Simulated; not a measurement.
# Bi2Cd2I2Se4, HSE06: a self-consistent calculation at fixed positions

Program: an electronic-structure code (development build), plane waves with its own PAW datasets. The cell is strained, with displaced atoms. It was generated, and needn't be a real material.

## Input

Lengths are in Å, energies in eV and positions fractional. Keys for the starting density, mixing and convergence are left out.

```yaml
crystal:
  lattice:
    - [0.007264, 4.260479, -0.007136]
    - [6.924004, -2.118406, 0.009683]
    - [0.149675, 0.017622, -10.32038]
  atoms:
    - { symbol: Bi, position: [0.279301, 0.581627, 0.296938] }
    - { symbol: Bi, position: [0.733013, 0.421703, 0.707224] }
    - { symbol: Cd, position: [0.018066, 0.000408, 0.516603] }
    - { symbol: Cd, position: [0.013987, 0.004211, 0.008703] }
    - { symbol: I, position: [0.388516, 0.736179, 0.928376] }
    - { symbol: I, position: [0.599284, 0.267191, 0.080714] }
    - { symbol: Se, position: [0.939049, 0.82553, 0.255217] }
    - { symbol: Se, position: [0.07636, 0.157713, 0.744741] }
    - { symbol: Se, position: [0.376173, 0.728468, 0.571218] }
    - { symbol: Se, position: [0.651448, 0.274824, 0.441957] }
kpoints:
  mp_grid: { grid: [3, 2, 1], shift: [0, 0, 0] }
magnetization:
  spin_polarized: false
scf:
  occupations: { method: fermi_dirac, width: 0.0137 }
hamiltonian:
  pseudopotentials: { kind: paw }
  xc: hse06
basis:
  ecutwfc: 420
```

## Result

The hybrid ran on the mesh above. Its free energy and density were then corrected to a 5×3×2 mesh, by adding the change that a PBE run showed between the two meshes.

- Free energy: -78238.4899 eV per cell, -7823.8490 eV per atom (its zero depends on the PAW datasets)
- Valence electrons: 168
- k-points at the start of the run: 4
- Spin: not polarised

Electrons near each atom are the smooth valence density's integral over a sphere (radii in Å: Bi 1.40, Cd 1.40, I 1.40, Se 1.40). The spheres may overlap, only waves up to 11 Å⁻¹ are summed, and the values aren't ionic charges.

| Atom | Electrons |
|---|---|
| Bi 1 | 12.59 |
| Bi 2 | 12.55 |
| Cd 3 | 18.56 |
| Cd 4 | 18.59 |
| I 5 | 15.11 |
| I 6 | 15.13 |
| Se 7 | 15.04 |
| Se 8 | 15.03 |
| Se 9 | 14.88 |
| Se 10 | 14.87 |

Long-wave Fourier components of the smooth valence density, as its integral over the cell times exp(-iG·r), in electrons:

| h k l | d, Å | Re | Im |
|---|---|---|---|
| 0 0 1 | 10.320 | -8.39 | 1.40 |
| 0 1 0 | 6.927 | 21.5 | 0.57 |
| 0 1 1 | 5.788 | 18.1 | 2.36 |
| 0 1 -1 | 5.716 | -4.48 | -1.94 |
| 0 0 2 | 5.160 | 21.8 | -7.39 |
| 0 1 2 | 4.165 | 20.6 | -6.61 |
| 0 1 -2 | 4.112 | 38.2 | 3.64 |
| 1 0 0 | 4.076 | 15.3 | -3.52 |
| 1 -1 0 | 4.068 | 15.0 | -4.01 |
| 1 0 1 | 3.800 | 4.33 | -1.37 |
| 1 -1 -1 | 3.786 | 18.4 | -2.08 |
| 1 -1 1 | 3.784 | -8.73 | 0.84 |
| 1 0 -1 | 3.782 | -8.43 | -2.23 |
| 0 2 0 | 3.463 | -17.8 | -1.36 |

This state isn't known to be the ground state.
